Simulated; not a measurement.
# ScSi2, a composed functional: a self-consistent calculation at fixed positions

Program: an electronic-structure code (development build), plane waves with its own PAW datasets. The cell is disordered. It was generated, and needn't be a real material.

## Input

Lengths are in Å, energies in eV and positions fractional. Keys for the starting density, mixing and convergence are left out.

```yaml
crystal:
  lattice:
    - [3.322814, -0.105154, 0.489464]
    - [-0.532645, 4.217208, 1.063011]
    - [0.369312, -0.037306, 3.5483]
  atoms:
    - { symbol: Sc, position: [0.673492, 0.599449, 0.256156] }
    - { symbol: Si, position: [0.149617, 0.938279, 0.556017] }
    - { symbol: Si, position: [0.197367, 0.26062, 0.956295] }
kpoints:
  mp_grid: { grid: [6, 4, 5], shift: [0.5, 0.5, 0.5] }
magnetization:
  spin_polarized: false
scf:
  occupations: { method: fermi_dirac }
  lower_state_search: "off"
hamiltonian:
  pseudopotentials: { kind: paw }
  xc: { exchange: r2scan, correlation: pbe }
basis:
  ecutwfc: 500
```

## Result

- Free energy: -3418.9788 eV per cell, -1139.6596 eV per atom (its zero depends on the PAW datasets)
- Energy extrapolated to zero smearing: -3418.9597 eV per cell
- Valence electrons: 19
- k-points at the start of the run: 60
- Spin: not polarised

Electrons near each atom are the smooth valence density's integral over a sphere (radii in Å: Sc 1.40, Si 1.40). The spheres may overlap, only waves up to 11 Å⁻¹ are summed, and the values aren't ionic charges.

| Atom | Electrons |
|---|---|
| Sc 1 | 9.82 |
| Si 2 | 3.75 |
| Si 3 | 3.75 |

Long-wave Fourier components of the smooth valence density, as its integral over the cell times exp(-iG·r), in electrons:

| h k l | d, Å | Re | Im |
|---|---|---|---|
| 0 1 0 | 4.207 | -4.69 | 3.38 |
| 0 0 1 | 3.341 | -0.23 | -5.99 |
| 1 0 0 | 3.203 | -1.91 | 3.67 |
| 0 1 1 | 3.021 | 2.97 | 3.79 |
| 1 -1 0 | 2.801 | 6.42 | -3.23 |
| 1 0 1 | 2.727 | 5.45 | 2.58 |
| 1 1 0 | 2.354 | -0.75 | -5.16 |
| 1 1 1 | 2.350 | -5.43 | 1.00 |
| 0 1 -1 | 2.340 | -3.14 | -4.72 |
| 1 -1 1 | 2.231 | -2.03 | -3.68 |
| 0 2 0 | 2.103 | 1.35 | -4.05 |
| 1 -1 -1 | 2.071 | 1.76 | 3.87 |
| 1 0 -1 | 2.043 | -3.55 | -2.03 |
| 0 2 1 | 2.030 | -3.90 | -1.13 |

This state isn't known to be the ground state.
